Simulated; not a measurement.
# F6Rb2KCr, PBE +U: a self-consistent calculation at fixed positions

Program: an electronic-structure code (development build), plane waves with its own PAW datasets. The cell matches entry 1532268 of the Crystallography Open Database, at 1.000 times its volume per atom.

## Input

Lengths are in Å, energies in eV and positions fractional. Keys for the starting density, mixing and convergence are left out.

```yaml
crystal:
  lattice:
    - [0.0, 4.40854691, 4.40854691]
    - [4.40854691, 0.0, 4.40854691]
    - [4.40854691, 4.40854691, 0.0]
  atoms:
    - { symbol: F, position: [0.78, 0.22, 0.22] }
    - { symbol: F, position: [0.22, 0.78, 0.22] }
    - { symbol: F, position: [0.22, 0.78, 0.78] }
    - { symbol: F, position: [0.78, 0.22, 0.78] }
    - { symbol: F, position: [0.22, 0.22, 0.78] }
    - { symbol: F, position: [0.78, 0.78, 0.22] }
    - { symbol: Rb, position: [0.25, 0.25, 0.25] }
    - { symbol: Rb, position: [0.75, 0.75, 0.75] }
    - { symbol: K, position: [0.5, 0.5, 0.5] }
    - { symbol: Cr, position: [0.0, 0.0, 0.0] }
kpoints:
  mp_grid: { grid: [4, 4, 4], shift: [0.0, 0.0, 0.0] }
magnetization:
  spin_polarized: true
scf:
  occupations: { method: gaussian, width: 0.0504 }
hamiltonian:
  pseudopotentials: { kind: paw }
  xc: pbe
  hubbard:
    projectors: all-electron-ortho-atomic
    sites: [{ species: Cr, l: d, u: 5.48, j: 0.99 }]
basis:
  ecutwfc: 420
```

## Result

- Free energy: -16310.0247 eV per cell, -1631.0025 eV per atom (its zero depends on the PAW datasets)
- Energy extrapolated to zero smearing: -16310.0247 eV per cell
- Valence electrons: 83
- k-points at the start of the run: 8
- Spin: collinear
- Total spin moment of the cell: about 3.0 μB

Electrons near each atom are the smooth valence density's integral over a sphere (radii in Å: F 0.96, Rb 1.40, K 1.40, Cr 1.40). The spheres may overlap, only waves up to 11 Å⁻¹ are summed, and the values aren't ionic charges. The spin moments are the program's own, from other spheres that don't overlap.

| Atom | Electrons | Spin moment, μB |
|---|---|---|
| F 1 | 6.73 | 0.01 |
| F 2 | 6.73 | 0.01 |
| F 3 | 6.73 | 0.01 |
| F 4 | 6.73 | 0.01 |
| F 5 | 6.73 | 0.01 |
| F 6 | 6.73 | 0.01 |
| Rb 7 | 7.44 | 0.00 |
| Rb 8 | 7.44 | 0.00 |
| K 9 | 7.96 | 0.00 |
| Cr 10 | 14.00 | 2.38 |

Eigenvalues of the Hubbard occupation matrices (spin up; spin down):

- Cr 10 3d: 0.23 0.23 0.98 0.98 0.98; 0.07 0.07 0.07 0.21 0.21

Long-wave Fourier components of the smooth valence density, as its integral over the cell times exp(-iG·r), in electrons:

| h k l | d, Å | Re | Im |
|---|---|---|---|
| 0 0 1 | 5.091 | 11.9 | 0.00 |
| 0 1 0 | 5.091 | 11.9 | 0.00 |
| 1 0 0 | 5.091 | 11.9 | 0.00 |
| 1 1 1 | 5.091 | 11.9 | 0.00 |
| 0 1 1 | 4.409 | 19.3 | 0.00 |
| 1 0 1 | 4.409 | 19.3 | 0.00 |
| 1 1 0 | 4.409 | 19.3 | 0.00 |
| 0 1 -1 | 3.117 | 13.7 | 0.00 |
| 1 0 -1 | 3.117 | 13.7 | 0.00 |
| 1 1 2 | 3.117 | 13.7 | 0.00 |
| 1 -1 0 | 3.117 | 13.7 | 0.00 |
| 1 2 1 | 3.117 | 13.7 | 0.00 |
| 2 1 1 | 3.117 | 13.7 | 0.00 |
| 0 1 2 | 2.659 | 2.28 | 0.00 |

This state isn't known to be the ground state.
